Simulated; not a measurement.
# Fe2Ti2O6, PBE +U: a self-consistent calculation at fixed positions

Program: an electronic-structure code (development build), plane waves with its own PAW datasets. The cell matches entry 9000911 of the Crystallography Open Database, at 0.967 times its volume per atom.

## Input

Lengths are in Å, energies in eV and positions fractional. Keys for the starting density, mixing and convergence are left out.

```yaml
crystal:
  lattice:
    - [2.51570752, 1.45244551, 4.6447033]
    - [-2.51570752, 1.45244551, 4.6447033]
    - [0.0, -2.90489102, 4.6447033]
  atoms:
    - { symbol: Fe, position: [0.35542, 0.35542, 0.35542] }
    - { symbol: Fe, position: [0.64458, 0.64458, 0.64458] }
    - { symbol: Ti, position: [0.14645, 0.14645, 0.14645] }
    - { symbol: Ti, position: [0.85355, 0.85355, 0.85355] }
    - { symbol: O, position: [0.5623, 0.95085, 0.2214] }
    - { symbol: O, position: [0.2214, 0.5623, 0.95085] }
    - { symbol: O, position: [0.95085, 0.2214, 0.5623] }
    - { symbol: O, position: [0.4377, 0.04915, 0.7786] }
    - { symbol: O, position: [0.7786, 0.4377, 0.04915] }
    - { symbol: O, position: [0.04915, 0.7786, 0.4377] }
kpoints:
  mp_grid: { grid: [4, 4, 4], shift: [0.0, 0.0, 0.0] }
magnetization:
  spin_polarized: true
scf:
  occupations: { method: tetrahedron }
hamiltonian:
  pseudopotentials: { kind: paw }
  xc: pbe
  hubbard:
    projectors: all-electron-ortho-atomic
    sites:
      - { species: Fe, l: d, u_eff: 4.97 }
      - { species: Ti, l: d, u_eff: 6.49 }
basis:
  ecutwfc: 420
```

## Result

- Free energy: -17358.4591 eV per cell, -1735.8459 eV per atom (its zero depends on the PAW datasets)
- Valence electrons: 92
- k-points at the start of the run: 36 (the crystal's symmetry wasn't imposed)
- Spin: collinear
- Total spin moment of the cell: about 0.0 μB

Electrons near each atom are the smooth valence density's integral over a sphere (radii in Å: Fe 1.40, Ti 1.40, O 0.95). The spheres may overlap, only waves up to 11 Å⁻¹ are summed, and the values aren't ionic charges. The spin moments are the program's own, from other spheres that don't overlap.

| Atom | Electrons | Spin moment, μB |
|---|---|---|
| Fe 1 | 15.52 | -3.39 |
| Fe 2 | 15.52 | 3.39 |
| Ti 3 | 12.15 | 0.01 |
| Ti 4 | 12.15 | -0.01 |
| O 5 | 5.83 | 0.00 |
| O 6 | 5.83 | 0.00 |
| O 7 | 5.83 | 0.00 |
| O 8 | 5.83 | 0.00 |
| O 9 | 5.83 | 0.00 |
| O 10 | 5.83 | 0.00 |

Long-wave Fourier components of the smooth valence density, as its integral over the cell times exp(-iG·r), in electrons:

| h k l | d, Å | Re | Im |
|---|---|---|---|
| 1 1 1 | 4.645 | 4.48 | 0.00 |
| 0 0 1 | 4.159 | -3.28 | 0.00 |
| 0 1 0 | 4.159 | -3.28 | 0.00 |
| 1 0 0 | 4.159 | -3.31 | 0.00 |
| 1 1 0 | 3.694 | -13.6 | 0.00 |
| 0 1 1 | 3.694 | -13.6 | 0.00 |
| 1 0 1 | 3.694 | -13.6 | 0.00 |
| 1 1 2 | 2.721 | -27.8 | 0.00 |
| 1 2 1 | 2.721 | -27.7 | 0.00 |
| 2 1 1 | 2.721 | -27.9 | 0.00 |
| 0 1 -1 | 2.516 | 21.0 | 0.00 |
| 1 0 -1 | 2.516 | 21.0 | 0.00 |
| 1 -1 0 | 2.516 | 21.1 | 0.00 |
| 2 2 1 | 2.348 | 0.91 | 0.00 |

This state isn't known to be the ground state.
